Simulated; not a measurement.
# F6Au2Cs2, PBE: a self-consistent calculation at fixed positions

Program: an electronic-structure code (development build), plane waves with its own PAW datasets. The cell is a known structure type with other elements put in, then strained and with its atoms displaced. It was generated, and needn't be a real material.

## Input

Lengths are in Å, energies in eV and positions fractional. Keys for the starting density, mixing and convergence are left out.

```yaml
crystal:
  lattice:
    - [-3.226825, 3.231003, 4.284199]
    - [3.185879, -3.217376, 4.242636]
    - [3.198162, 3.188713, -4.273821]
  atoms:
    - { symbol: F, position: [0.728289, 0.262281, 0.999517] }
    - { symbol: F, position: [0.245398, 0.234885, 0.497535] }
    - { symbol: F, position: [0.307554, 0.773783, 0.028432] }
    - { symbol: F, position: [0.76351, 0.748641, 0.505237] }
    - { symbol: Au, position: [0.486046, 0.027934, 0.517209] }
    - { symbol: Au, position: [0.030552, 0.515965, 0.502697] }
    - { symbol: Cs, position: [0.21225, 0.222685, 0.934441] }
    - { symbol: Cs, position: [0.746002, 0.741038, 0.980988] }
    - { symbol: F, position: [0.778572, 0.250006, 0.511409] }
    - { symbol: F, position: [0.233696, 0.75967, 0.481565] }
kpoints:
  mp_grid: { grid: [4, 4, 4], shift: [0.0, 0.5, 0.0] }
magnetization:
  spin_polarized: false
scf:
  occupations: { method: fermi_dirac }
  lower_state_search: "off"
hamiltonian:
  pseudopotentials: { kind: paw }
  xc: pbe
basis:
  ecutwfc: 420
```

## Result

- Free energy: -42489.0997 eV per cell, -4248.9100 eV per atom (its zero depends on the PAW datasets)
- Energy extrapolated to zero smearing: -42489.0593 eV per cell
- Valence electrons: 98
- k-points at the start of the run: 32
- Spin: not polarised

Electrons near each atom are the smooth valence density's integral over a sphere (radii in Å: F 0.96, Au 1.40, Cs 1.40). The spheres may overlap, only waves up to 11 Å⁻¹ are summed, and the values aren't ionic charges.

| Atom | Electrons |
|---|---|
| F 1 | 6.66 |
| F 2 | 6.70 |
| F 3 | 6.64 |
| F 4 | 6.63 |
| Au 5 | 17.77 |
| Au 6 | 17.70 |
| Cs 7 | 6.73 |
| Cs 8 | 6.71 |
| F 9 | 6.65 |
| F 10 | 6.74 |

Long-wave Fourier components of the smooth valence density, as its integral over the cell times exp(-iG·r), in electrons:

| h k l | d, Å | Re | Im |
|---|---|---|---|
| 1 0 0 | 5.136 | 0.40 | -3.84 |
| 1 0 -1 | 5.134 | -3.66 | 5.80 |
| 0 1 -1 | 5.121 | -3.60 | 0.00 |
| 0 1 0 | 5.087 | 1.92 | -1.11 |
| 1 -1 0 | 4.547 | -30.9 | -3.24 |
| 0 0 1 | 4.506 | -32.3 | 3.37 |
| 1 1 -1 | 4.263 | 30.8 | -3.63 |
| 1 -1 1 | 3.210 | 19.6 | 4.49 |
| 1 -1 -1 | 3.192 | 18.8 | 1.34 |
| 2 0 -1 | 3.124 | -17.4 | 0.81 |
| 1 1 -2 | 3.104 | -18.6 | 1.05 |
| 0 2 -1 | 3.096 | -18.8 | 7.17 |
| 1 1 0 | 3.090 | -19.1 | -0.43 |
| 2 -1 0 | 2.733 | 2.67 | 6.38 |

This state isn't known to be the ground state.
